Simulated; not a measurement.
# MgI2, a composed functional: a self-consistent calculation at fixed positions

Program: an electronic-structure code (development build), plane waves with its own PAW datasets. The cell matches entry 2013551 of the Crystallography Open Database, at 1.025 times its volume per atom.

## Input

Lengths are in Å, energies in eV and positions fractional. Keys for the starting density, mixing and convergence are left out.

```yaml
crystal:
  lattice:
    - [4.187772, 0.0, 0.0]
    - [-2.093886, 3.626717, 0.0]
    - [0.0, 0.0, 6.918287]
  atoms:
    - { symbol: Mg, position: [0.0, 0.0, 0.0] }
    - { symbol: I, position: [0.3333, 0.6667, 0.75763] }
    - { symbol: I, position: [0.6667, 0.3333, 0.24237] }
kpoints:
  mp_grid: { grid: [5, 5, 3], shift: [0.0, 0.0, 0.0] }
magnetization:
  spin_polarized: false
scf:
  occupations: { method: fermi_dirac }
  lower_state_search: "off"
hamiltonian:
  pseudopotentials: { kind: paw }
  xc: { exchange: r2scan, correlation: pbe }
basis:
  ecutwfc: 500
```

## Result

- Free energy: -16985.5153 eV per cell, -5661.8384 eV per atom (its zero depends on the PAW datasets)
- Energy extrapolated to zero smearing: -16985.5153 eV per cell
- Valence electrons: 44
- k-points at the start of the run: 24
- Spin: not polarised

Electrons near each atom are the smooth valence density's integral over a sphere (radii in Å: Mg 1.40, I 1.40). The spheres may overlap, only waves up to 11 Å⁻¹ are summed, and the values aren't ionic charges.

| Atom | Electrons |
|---|---|
| Mg 1 | 8.72 |
| I 2 | 15.14 |
| I 3 | 15.14 |

Long-wave Fourier components of the smooth valence density, as its integral over the cell times exp(-iG·r), in electrons:

| h k l | d, Å | Re | Im |
|---|---|---|---|
| 0 0 1 | 6.918 | 10.4 | 0.00 |
| 0 1 0 | 3.627 | -4.17 | 0.00 |
| 1 0 0 | 3.627 | -4.17 | 0.00 |
| 1 -1 0 | 3.627 | -4.18 | 0.00 |
| 0 0 2 | 3.459 | -15.1 | 0.00 |
| 0 1 1 | 3.212 | -11.9 | 0.00 |
| 0 1 -1 | 3.212 | 25.2 | 0.00 |
| 1 0 1 | 3.212 | 25.2 | 0.00 |
| 1 0 -1 | 3.212 | -11.9 | 0.00 |
| 1 -1 1 | 3.212 | -11.9 | 0.00 |
| 1 -1 -1 | 3.212 | 25.2 | 0.00 |
| 0 1 2 | 2.503 | 13.4 | 0.00 |
| 0 1 -2 | 2.503 | 16.4 | 0.00 |
| 1 0 2 | 2.503 | 16.4 | 0.00 |

This state isn't known to be the ground state.
